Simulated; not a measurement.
# Li2S2O6F2, a composed functional: a self-consistent calculation at fixed positions

Program: an electronic-structure code (development build), plane waves with its own PAW datasets. The cell is a known structure type with other elements put in, at an estimated volume, with no exact symmetry. It was generated, and needn't be a real material.

## Input

Lengths are in Å, energies in eV and positions fractional. Keys for the starting density, mixing and convergence are left out.

```yaml
crystal:
  lattice:
    - [4.22657754, 3.85529068, -0.01522262]
    - [4.22029397, -3.84824854, 0.03033974]
    - [-0.00881548, 0.0297771, -4.91196018]
  atoms:
    - { symbol: Li, position: [0.192116, 0.804164, 0.009144] }
    - { symbol: Li, position: [0.806934, 0.19708, 0.00595] }
    - { symbol: S, position: [0.288247, 0.287187, 0.727161] }
    - { symbol: S, position: [0.704617, 0.706006, 0.274074] }
    - { symbol: O, position: [0.531985, 0.215267, 0.786304] }
    - { symbol: O, position: [0.780907, 0.465225, 0.215074] }
    - { symbol: O, position: [0.465002, 0.788163, 0.213498] }
    - { symbol: O, position: [0.210711, 0.527901, 0.773309] }
    - { symbol: F, position: [0.268183, 0.27092, 0.417179] }
    - { symbol: F, position: [0.725964, 0.735059, 0.577732] }
    - { symbol: O, position: [0.132347, 0.128773, 0.821603] }
    - { symbol: O, position: [0.867757, 0.86314, 0.170681] }
kpoints:
  mp_grid: { grid: [3, 3, 4], shift: [0.5, 0.5, 0.0] }
magnetization:
  spin_polarized: false
scf:
  occupations: { method: fermi_dirac, width: 0.1235 }
  lower_state_search: "off"
hamiltonian:
  pseudopotentials: { kind: paw }
  xc:
    exchange: { pbe: { weight: 1.0, kappa: 0.75, mu: 0.2498 } }
    correlation: pbe
basis:
  ecutwfc: 420
```

## Result

- Free energy: -7263.1932 eV per cell, -605.2661 eV per atom (its zero depends on the PAW datasets)
- Energy extrapolated to zero smearing: -7263.1932 eV per cell
- Valence electrons: 68
- k-points at the start of the run: 19
- Spin: not polarised

Electrons near each atom are the smooth valence density's integral over a sphere (radii in Å: Li 1.40, S 1.32, O 0.95, F 0.96). The spheres may overlap, only waves up to 11 Å⁻¹ are summed, and the values aren't ionic charges.

| Atom | Electrons |
|---|---|
| Li 1 | 3.44 |
| Li 2 | 3.49 |
| S 3 | 10.80 |
| S 4 | 10.70 |
| O 5 | 5.97 |
| O 6 | 6.01 |
| O 7 | 5.99 |
| O 8 | 6.02 |
| F 9 | 6.86 |
| F 10 | 6.88 |
| O 11 | 6.06 |
| O 12 | 6.01 |

Long-wave Fourier components of the smooth valence density, as its integral over the cell times exp(-iG·r), in electrons:

| h k l | d, Å | Re | Im |
|---|---|---|---|
| 1 0 0 | 5.697 | -3.26 | -0.13 |
| 0 1 0 | 5.687 | -3.01 | -0.11 |
| 0 0 1 | 4.912 | 1.78 | -0.20 |
| 1 1 0 | 4.223 | -15.0 | -0.25 |
| 1 -1 0 | 3.852 | 16.7 | 0.06 |
| 0 1 -1 | 3.738 | -9.93 | -0.19 |
| 1 0 1 | 3.732 | 18.5 | 0.74 |
| 1 0 -1 | 3.708 | -10.0 | 0.15 |
| 0 1 1 | 3.697 | 18.8 | 0.22 |
| 1 1 -1 | 3.208 | 24.5 | 0.28 |
| 1 1 1 | 3.197 | 2.19 | -0.47 |
| 1 -1 1 | 3.049 | -10.6 | -0.62 |
| 1 -1 -1 | 3.013 | -10.0 | -0.98 |
| 2 0 0 | 2.848 | -16.9 | -0.80 |

This state isn't known to be the ground state.
